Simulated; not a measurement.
# Ta6Sn2, PBE: a self-consistent calculation at fixed positions

Program: an electronic-structure code (development build), plane waves with its own PAW datasets. The cell is a known structure type with other elements put in, at an estimated volume. It was generated, and needn't be a real material.

## Input

Lengths are in Å, energies in eV and positions fractional. Keys for the starting density, mixing and convergence are left out.

```yaml
crystal:
  lattice:
    - [5.181672, 0.0, 0.0]
    - [0.0, 5.181672, 0.0]
    - [0.0, 0.0, 5.181672]
  atoms:
    - { symbol: Ta, position: [0.25, 0.0, 0.5] }
    - { symbol: Ta, position: [0.5, 0.75, 0.0] }
    - { symbol: Ta, position: [0.75, 0.0, 0.5] }
    - { symbol: Ta, position: [0.5, 0.25, 0.0] }
    - { symbol: Ta, position: [0.0, 0.5, 0.75] }
    - { symbol: Ta, position: [0.0, 0.5, 0.25] }
    - { symbol: Sn, position: [0.0, 0.0, 0.0] }
    - { symbol: Sn, position: [0.5, 0.5, 0.5] }
kpoints:
  mp_grid: { grid: [4, 4, 4], shift: [0.0, 0.0, 0.0] }
magnetization:
  spin_polarized: false
scf:
  occupations: { method: fermi_dirac }
  lower_state_search: "off"
hamiltonian:
  pseudopotentials: { kind: paw }
  xc: pbe
basis:
  ecutwfc: 420
```

## Result

- Free energy: -71641.8345 eV per cell, -8955.2293 eV per atom (its zero depends on the PAW datasets)
- Energy extrapolated to zero smearing: -71641.7037 eV per cell
- Valence electrons: 106
- k-points at the start of the run: 10
- Spin: not polarised

Electrons near each atom are the smooth valence density's integral over a sphere (radii in Å: Ta 1.40, Sn 1.40). The spheres may overlap, only waves up to 11 Å⁻¹ are summed, and the values aren't ionic charges.

| Atom | Electrons |
|---|---|
| Ta 1 | 11.46 |
| Ta 2 | 11.46 |
| Ta 3 | 11.46 |
| Ta 4 | 11.46 |
| Ta 5 | 11.46 |
| Ta 6 | 11.46 |
| Sn 7 | 12.76 |
| Sn 8 | 12.76 |

Long-wave Fourier components of the smooth valence density, as its integral over the cell times exp(-iG·r), in electrons:

| h k l | d, Å | Re | Im |
|---|---|---|---|
| 0 1 1 | 3.664 | 2.78 | 0.00 |
| 0 1 -1 | 3.664 | 2.78 | 0.00 |
| 1 0 1 | 3.664 | 2.78 | 0.00 |
| 1 0 -1 | 3.664 | 2.78 | 0.00 |
| 1 1 0 | 3.664 | 2.78 | 0.00 |
| 1 -1 0 | 3.664 | 2.78 | 0.00 |
| 0 0 2 | 2.591 | 25.2 | 0.00 |
| 0 2 0 | 2.591 | 25.2 | 0.00 |
| 2 0 0 | 2.591 | 25.2 | 0.00 |
| 0 1 2 | 2.317 | 18.0 | 0.00 |
| 0 1 -2 | 2.317 | 18.0 | 0.00 |
| 0 2 1 | 2.317 | -18.0 | 0.00 |
| 0 2 -1 | 2.317 | -18.0 | 0.00 |
| 1 0 2 | 2.317 | -18.0 | 0.00 |

This state isn't known to be the ground state.
